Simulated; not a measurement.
# Mn2O4Ag4, PBE +U: a self-consistent calculation at fixed positions

Program: an electronic-structure code (development build), plane waves with its own PAW datasets. The cell is a known structure type with other elements put in, at an estimated volume. It was generated, and needn't be a real material.

## Input

Lengths are in Å, energies in eV and positions fractional. Keys for the starting density, mixing and convergence are left out.

```yaml
crystal:
  lattice:
    - [4.506064, 2.975567, 0.0]
    - [6.759096, 1.487783, -4.895425]
    - [2.253032, 4.46335, -4.895425]
  atoms:
    - { symbol: Mn, position: [0.0, 0.0, 0.0], spin: 4.5 }
    - { symbol: Mn, position: [0.5, 0.5, 0.5], spin: 4.5 }
    - { symbol: O, position: [0.4754, 0.3873, 0.8873] }
    - { symbol: O, position: [0.9754, 0.8873, 0.3873] }
    - { symbol: O, position: [0.0246, 0.1127, 0.6127] }
    - { symbol: O, position: [0.5246, 0.6127, 0.1127] }
    - { symbol: Ag, position: [0.21516, 0.14242, 0.14242] }
    - { symbol: Ag, position: [0.71516, 0.64242, 0.64242] }
    - { symbol: Ag, position: [0.28484, 0.35758, 0.35758] }
    - { symbol: Ag, position: [0.78484, 0.85758, 0.85758] }
kpoints:
  mp_grid: { grid: [5, 4, 4], shift: [0.0, 0.5, 0.0] }
magnetization:
  spin_polarized: true
scf:
  occupations: { method: fermi_dirac }
hamiltonian:
  pseudopotentials: { kind: paw }
  xc: pbe
  hubbard:
    sites: [{ species: Mn, l: d, u_eff: 4.47 }]
    projectors: all-electron-ortho-atomic
basis:
  ecutwfc: 420
```

## Result

- Free energy: -40422.1085 eV per cell, -4042.2109 eV per atom (its zero depends on the PAW datasets)
- Energy extrapolated to zero smearing: -40422.0624 eV per cell
- Valence electrons: 130
- k-points at the start of the run: 40
- Spin: collinear
- Total spin moment of the cell: about 8.4 μB

Electrons near each atom are the smooth valence density's integral over a sphere (radii in Å: Mn 1.40, O 0.95, Ag 1.40). The spheres may overlap, only waves up to 11 Å⁻¹ are summed, and the values aren't ionic charges. The spin moments are the program's own, from other spheres that don't overlap.

| Atom | Electrons | Spin moment, μB |
|---|---|---|
| Mn 1 | 14.63 | 3.72 |
| Mn 2 | 14.63 | 3.72 |
| O 3 | 5.64 | -0.07 |
| O 4 | 5.64 | -0.07 |
| O 5 | 5.64 | -0.07 |
| O 6 | 5.64 | -0.07 |
| Ag 7 | 18.04 | 0.00 |
| Ag 8 | 18.04 | 0.00 |
| Ag 9 | 18.04 | 0.00 |
| Ag 10 | 18.04 | 0.00 |

Long-wave Fourier components of the smooth valence density, as its integral over the cell times exp(-iG·r), in electrons:

| h k l | d, Å | Re | Im |
|---|---|---|---|
| 0 1 1 | 4.895 | 8.16 | 0.00 |
| 1 2 1 | 4.093 | -0.47 | 0.00 |
| 1 1 0 | 4.093 | -0.47 | 0.00 |
| 1 0 1 | 2.847 | -21.7 | 0.00 |
| 1 1 2 | 2.847 | -21.7 | 0.00 |
| 1 3 2 | 2.643 | 46.1 | 0.00 |
| 1 0 -1 | 2.643 | 46.1 | 0.00 |
| 2 2 2 | 2.483 | 45.9 | 0.00 |
| 0 1 -1 | 2.483 | 45.9 | 0.00 |
| 0 2 2 | 2.448 | -35.0 | 0.00 |
| 2 3 1 | 2.253 | 70.2 | 0.00 |
| 2 1 1 | 2.215 | 10.4 | 0.00 |
| 0 2 0 | 2.215 | 10.4 | 0.00 |
| 2 3 3 | 2.215 | 10.4 | 0.00 |

This state isn't known to be the ground state.
